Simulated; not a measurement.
# NiHgCl6Cs2, a composed functional: a self-consistent calculation at fixed positions

Program: an electronic-structure code (development build), plane waves with its own PAW datasets. The cell is a known structure type with other elements put in, at an estimated volume. It was generated, and needn't be a real material.

## Input

Lengths are in Å, energies in eV and positions fractional. Keys for the starting density, mixing and convergence are left out.

```yaml
crystal:
  lattice:
    - [0.0, 7.481824, 0.0]
    - [7.481824, 0.0, 0.0]
    - [3.740912, 3.740912, -5.47345]
  atoms:
    - { symbol: Ni, position: [0.0, 0.0, 0.0] }
    - { symbol: Hg, position: [0.5, 0.5, 0.0] }
    - { symbol: Cl, position: [0.288, 0.288, 0.424] }
    - { symbol: Cl, position: [0.712, 0.712, 0.576] }
    - { symbol: Cs, position: [0.75, 0.25, 0.5] }
    - { symbol: Cs, position: [0.25, 0.75, 0.5] }
    - { symbol: Cl, position: [0.218, 0.218, 0.0] }
    - { symbol: Cl, position: [0.218, 0.782, 0.0] }
    - { symbol: Cl, position: [0.782, 0.782, 0.0] }
    - { symbol: Cl, position: [0.782, 0.218, 0.0] }
kpoints:
  mp_grid: { grid: [3, 3, 4], shift: [0.0, 0.0, 0.5] }
magnetization:
  spin_polarized: false
scf:
  occupations: { method: fermi_dirac }
  lower_state_search: "off"
hamiltonian:
  pseudopotentials: { kind: paw }
  xc: { exchange: { pbe: 0.33, slater: 0.67 }, correlation: pbe }
basis:
  ecutwfc: 420
```

## Result

- Free energy: -36636.7101 eV per cell, -3663.6710 eV per atom (its zero depends on the PAW datasets)
- Energy extrapolated to zero smearing: -36636.6543 eV per cell
- Valence electrons: 98
- k-points at the start of the run: 12
- Spin: not polarised

Electrons near each atom are the smooth valence density's integral over a sphere (radii in Å: Ni 1.38, Hg 1.40, Cl 1.28, Cs 1.40). The spheres may overlap, only waves up to 11 Å⁻¹ are summed, and the values aren't ionic charges.

| Atom | Electrons |
|---|---|
| Ni 1 | 17.45 |
| Hg 2 | 18.59 |
| Cl 3 | 6.17 |
| Cl 4 | 6.17 |
| Cs 5 | 6.64 |
| Cs 6 | 6.64 |
| Cl 7 | 6.14 |
| Cl 8 | 6.14 |
| Cl 9 | 6.14 |
| Cl 10 | 6.14 |

Long-wave Fourier components of the smooth valence density, as its integral over the cell times exp(-iG·r), in electrons:

| h k l | d, Å | Re | Im |
|---|---|---|---|
| 0 1 0 | 6.177 | 1.04 | 0.00 |
| 0 1 1 | 6.177 | 1.04 | 0.00 |
| 1 0 0 | 6.177 | 1.04 | 0.00 |
| 1 0 1 | 6.177 | 1.04 | 0.00 |
| 0 0 1 | 5.473 | 33.7 | 0.00 |
| 1 1 1 | 5.290 | 33.0 | 0.00 |
| 1 -1 0 | 5.290 | 33.0 | 0.00 |
| 1 1 0 | 3.804 | 30.7 | 0.00 |
| 1 -1 1 | 3.804 | 30.7 | 0.00 |
| 1 -1 -1 | 3.804 | 30.7 | 0.00 |
| 1 1 2 | 3.804 | 30.7 | 0.00 |
| 0 2 1 | 3.741 | 30.1 | 0.00 |
| 2 0 1 | 3.741 | 30.1 | 0.00 |
| 0 1 2 | 3.280 | 9.04 | 0.00 |

This state isn't known to be the ground state.
